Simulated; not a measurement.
# Sm2Fe4, PBE +U: a self-consistent calculation at fixed positions

Program: an electronic-structure code (development build), plane waves with its own PAW datasets. The cell matches entry 1523022 of the Crystallography Open Database, at 0.987 times its volume per atom.

## Input

Lengths are in Å, energies in eV and positions fractional. Keys for the starting density, mixing and convergence are left out.

```yaml
crystal:
  lattice:
    - [0.0, 3.83841057, 3.83841057]
    - [3.83841057, 0.0, 3.83841057]
    - [3.83841057, 3.83841057, 0.0]
  atoms:
    - { symbol: Sm, position: [0.0, 0.0, 0.0], spin: 5.0 }
    - { symbol: Sm, position: [0.25, 0.25, 0.25], spin: 5.0 }
    - { symbol: Fe, position: [0.625, 0.625, 0.625], spin: 4.0 }
    - { symbol: Fe, position: [0.125, 0.625, 0.625], spin: 4.0 }
    - { symbol: Fe, position: [0.625, 0.625, 0.125], spin: 4.0 }
    - { symbol: Fe, position: [0.625, 0.125, 0.625], spin: 4.0 }
kpoints:
  mp_grid: { grid: [4, 4, 4], shift: [0.0, 0.0, 0.0] }
magnetization:
  spin_polarized: true
scf:
  occupations: { method: gaussian, width: 0.1602 }
hamiltonian:
  pseudopotentials: { kind: paw }
  xc: pbe
  hubbard:
    projectors: all-electron-ortho-atomic
    sites: [{ species: Sm, l: f, u_eff: 4.08 }]
basis:
  ecutwfc: 420
```

## Result

- Free energy: -34408.3496 eV per cell, -5734.7249 eV per atom (its zero depends on the PAW datasets)
- Energy extrapolated to zero smearing: -34408.2850 eV per cell
- Valence electrons: 96
- k-points at the start of the run: 36 (the crystal's symmetry wasn't imposed)
- Spin: collinear
- Total spin moment of the cell: about 2.8 μB

Electrons near each atom are the smooth valence density's integral over a sphere (radii in Å: Sm 1.40, Fe 1.40). The spheres may overlap, only waves up to 11 Å⁻¹ are summed, and the values aren't ionic charges. The spin moments are the program's own, from other spheres that don't overlap.

| Atom | Electrons | Spin moment, μB |
|---|---|---|
| Sm 1 | 13.85 | 5.86 |
| Sm 2 | 13.85 | 5.86 |
| Fe 3 | 15.43 | -2.52 |
| Fe 4 | 15.43 | -2.52 |
| Fe 5 | 15.43 | -2.52 |
| Fe 6 | 15.43 | -2.52 |

Long-wave Fourier components of the smooth valence density, as its integral over the cell times exp(-iG·r), in electrons:

| h k l | d, Å | Re | Im |
|---|---|---|---|
| 0 0 1 | 4.432 | -7.48 | 7.48 |
| 0 1 0 | 4.432 | -7.48 | 7.48 |
| 1 0 0 | 4.432 | -7.48 | 7.48 |
| 1 1 1 | 4.432 | -7.48 | -7.48 |
| 0 1 -1 | 2.714 | 15.8 | 0.00 |
| 1 0 -1 | 2.714 | 15.8 | 0.00 |
| 1 1 2 | 2.714 | 15.8 | 0.00 |
| 1 2 1 | 2.714 | 15.8 | 0.00 |
| 1 -1 0 | 2.714 | 15.8 | 0.00 |
| 2 1 1 | 2.714 | 15.8 | 0.00 |
| 0 1 2 | 2.315 | 19.9 | 19.9 |
| 0 2 1 | 2.315 | 19.9 | 19.9 |
| 1 0 2 | 2.315 | 20.0 | 19.9 |
| 1 1 -1 | 2.315 | 19.9 | -19.9 |

This state isn't known to be the ground state. An open f shell has many self-consistent states, and a run often ends in a higher one.
